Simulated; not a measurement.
# K4Na2, r2SCAN: a self-consistent calculation at fixed positions

Program: an electronic-structure code (development build), plane waves with its own PAW datasets. The cell is a known structure type with other elements put in, at an estimated volume. It was generated, and needn't be a real material.

## Input

Lengths are in Å, energies in eV and positions fractional. Keys for the starting density, mixing and convergence are left out.

```yaml
crystal:
  lattice:
    - [3.399919, 5.88289, 0.0]
    - [3.399919, -5.88289, 0.0]
    - [0.0, 0.0, -7.170739]
  atoms:
    - { symbol: K, position: [0.6667, 0.3333, 0.75] }
    - { symbol: K, position: [0.3333, 0.6667, 0.25] }
    - { symbol: Na, position: [0.3333, 0.6667, 0.75] }
    - { symbol: Na, position: [0.6667, 0.3333, 0.25] }
    - { symbol: K, position: [0.0, 0.0, 0.0] }
    - { symbol: K, position: [0.0, 0.0, 0.5] }
kpoints:
  mp_grid: { grid: [3, 3, 3], shift: [0.5, 0.5, 0.0] }
magnetization:
  spin_polarized: false
scf:
  occupations: { method: fermi_dirac }
  lower_state_search: "off"
hamiltonian:
  pseudopotentials: { kind: paw }
  xc: r2scan
basis:
  ecutwfc: 500
```

## Result

- Free energy: -9146.5094 eV per cell, -1524.4182 eV per atom (its zero depends on the PAW datasets)
- Energy extrapolated to zero smearing: -9146.4451 eV per cell
- Valence electrons: 54
- k-points at the start of the run: 8
- Spin: not polarised

Electrons near each atom are the smooth valence density's integral over a sphere (radii in Å: K 1.40, Na 1.40). The spheres may overlap, only waves up to 11 Å⁻¹ are summed, and the values aren't ionic charges.

| Atom | Electrons |
|---|---|
| K 1 | 7.82 |
| K 2 | 7.82 |
| Na 3 | 8.24 |
| Na 4 | 8.24 |
| K 5 | 7.82 |
| K 6 | 7.82 |

Long-wave Fourier components of the smooth valence density, as its integral over the cell times exp(-iG·r), in electrons:

| h k l | d, Å | Re | Im |
|---|---|---|---|
| 0 1 0 | 5.887 | -0.77 | 0.00 |
| 1 0 0 | 5.887 | -0.77 | 0.00 |
| 1 -1 0 | 5.883 | -0.80 | 0.00 |
| 0 1 1 | 4.550 | -1.77 | 0.00 |
| 0 1 -1 | 4.550 | 1.77 | 0.00 |
| 1 0 1 | 4.550 | 1.77 | 0.00 |
| 1 0 -1 | 4.550 | -1.77 | 0.00 |
| 1 -1 1 | 4.548 | -1.76 | 0.00 |
| 1 -1 -1 | 4.548 | 1.76 | 0.00 |
| 0 0 2 | 3.585 | -14.1 | 0.00 |
| 1 1 0 | 3.400 | 36.0 | 0.00 |
| 1 -2 0 | 3.397 | 36.0 | 0.00 |
| 2 -1 0 | 3.397 | 36.0 | 0.00 |
| 0 1 2 | 3.062 | 22.1 | 0.00 |

This state isn't known to be the ground state.
